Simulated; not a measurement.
# F9Ag2B2, PBE: a self-consistent calculation at fixed positions

Program: an electronic-structure code (development build), plane waves with its own PAW datasets. The cell is a crystal's, with a point defect. It was generated, and needn't be a real material.

## Input

Lengths are in Å, energies in eV and positions fractional. Keys for the starting density, mixing and convergence are left out.

```yaml
crystal:
  lattice:
    - [6.757396, -0.00534, 0.005248]
    - [-0.00534, 6.781667, -0.005062]
    - [0.003142, -0.003031, 4.055051]
  atoms:
    - { symbol: F, position: [0.308499, 0.591292, 0.217177] }
    - { symbol: F, position: [0.908707, 0.316413, 0.224018] }
    - { symbol: F, position: [0.185992, 0.91557, 0.18924] }
    - { symbol: F, position: [0.60548, 0.204874, 0.191938] }
    - { symbol: F, position: [0.694236, 0.408465, 0.783274] }
    - { symbol: F, position: [0.803522, 0.099408, 0.824034] }
    - { symbol: F, position: [0.399866, 0.818927, 0.778492] }
    - { symbol: F, position: [0.256294, 0.270781, 0.690396] }
    - { symbol: F, position: [0.763265, 0.764215, 0.30728] }
    - { symbol: Ag, position: [0.244482, 0.239418, 0.207839] }
    - { symbol: Ag, position: [0.760201, 0.745203, 0.808365] }
    - { symbol: B, position: [0.255364, 0.747874, 0.97948] }
    - { symbol: B, position: [0.747657, 0.249739, 0.98273] }
kpoints:
  mp_grid: { grid: [3, 3, 5], shift: [0.5, 0.5, 0.5] }
magnetization:
  spin_polarized: false
scf:
  occupations: { method: fermi_dirac }
  lower_state_search: "off"
hamiltonian:
  pseudopotentials: { kind: paw }
  xc: pbe
basis:
  ecutwfc: 420
```

## Result

- Free energy: -22767.6967 eV per cell, -1751.3613 eV per atom (its zero depends on the PAW datasets)
- Energy extrapolated to zero smearing: -22767.6385 eV per cell
- Valence electrons: 107
- k-points at the start of the run: 23
- Spin: not polarised

Electrons near each atom are the smooth valence density's integral over a sphere (radii in Å: F 0.96, Ag 1.40, B 1.15). The spheres may overlap, only waves up to 11 Å⁻¹ are summed, and the values aren't ionic charges.

| Atom | Electrons |
|---|---|
| F 1 | 6.72 |
| F 2 | 6.76 |
| F 3 | 6.74 |
| F 4 | 6.90 |
| F 5 | 6.83 |
| F 6 | 6.94 |
| F 7 | 6.80 |
| F 8 | 6.70 |
| F 9 | 6.70 |
| Ag 10 | 17.99 |
| Ag 11 | 17.97 |
| B 12 | 4.41 |
| B 13 | 6.89 |

Long-wave Fourier components of the smooth valence density, as its integral over the cell times exp(-iG·r), in electrons:

| h k l | d, Å | Re | Im |
|---|---|---|---|
| 0 1 0 | 6.782 | 2.23 | -7.22 |
| 1 0 0 | 6.757 | -3.03 | 4.28 |
| 1 -1 0 | 4.790 | 19.2 | 1.35 |
| 1 1 0 | 4.783 | -15.3 | -5.77 |
| 0 0 1 | 4.055 | 19.7 | -6.22 |
| 0 1 -1 | 3.483 | 21.7 | -1.34 |
| 1 0 1 | 3.479 | -26.5 | -2.67 |
| 0 1 1 | 3.478 | -16.1 | -0.75 |
| 1 0 -1 | 3.475 | 25.3 | 8.97 |
| 0 2 0 | 3.391 | -44.0 | 5.06 |
| 2 0 0 | 3.379 | -52.6 | 7.08 |
| 1 -1 1 | 3.098 | -4.49 | 2.01 |
| 1 1 1 | 3.093 | 8.45 | -1.93 |
| 1 1 -1 | 3.093 | 1.09 | 0.44 |

This state isn't known to be the ground state.
